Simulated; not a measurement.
# Cs, PBE: a self-consistent calculation at fixed positions

Program: an electronic-structure code (development build), plane waves with its own PAW datasets. The system is an isolated atom, molecule or cluster in a periodic box.

## Input

Lengths are in Å, energies in eV and positions fractional. Keys for the starting density, mixing and convergence are left out.

```yaml
crystal:
  lattice:
    - [6.094701, 0.0, 0.0]
    - [0.0, 5.976534, 0.0]
    - [0.0, 0.0, 5.916123]
  atoms:
    - { symbol: Cs, position: [0.499777, 0.296858, 0.093402] }
kpoints:
  mp_grid: { grid: [1, 1, 1], shift: [0.0, 0.0, 0.0] }
magnetization:
  spin_polarized: false
scf:
  occupations: { method: fermi_dirac }
  lower_state_search: "off"
hamiltonian:
  pseudopotentials: { kind: paw }
  xc: pbe
basis:
  ecutwfc: 420
```

## Result

- Free energy: -5671.2969 eV per cell, -5671.2969 eV per atom (its zero depends on the PAW datasets)
- Energy extrapolated to zero smearing: -5671.2276 eV per cell
- Valence electrons: 9
- k-points at the start of the run: 1
- Spin: not polarised

Electrons near each atom are the smooth valence density's integral over a sphere (radii in Å: Cs 1.40). The spheres may overlap, only waves up to 11 Å⁻¹ are summed, and the values aren't ionic charges.

| Atom | Electrons |
|---|---|
| Cs 1 | 6.66 |

Long-wave Fourier components of the smooth valence density, as its integral over the cell times exp(-iG·r), in electrons:

| h k l | d, Å | Re | Im |
|---|---|---|---|
| 1 0 0 | 6.095 | -6.41 | -0.01 |
| 0 1 0 | 5.976 | -1.84 | -6.07 |
| 0 0 1 | 5.916 | 5.24 | -3.49 |
| 1 1 0 | 4.267 | 1.44 | 4.76 |
| 1 -1 0 | 4.267 | 1.45 | -4.76 |
| 1 0 1 | 4.245 | -4.13 | 2.74 |
| 1 0 -1 | 4.245 | -4.12 | -2.75 |
| 0 1 1 | 4.205 | -3.78 | -3.12 |
| 0 1 -1 | 4.205 | 1.41 | -4.69 |
| 1 1 1 | 3.461 | 2.99 | 2.47 |
| 1 1 -1 | 3.461 | -1.12 | 3.71 |
| 1 -1 1 | 3.461 | -1.11 | -3.71 |
| 1 -1 -1 | 3.461 | 2.99 | -2.46 |
| 2 0 0 | 3.047 | 3.13 | 0.01 |

This state isn't known to be the ground state.
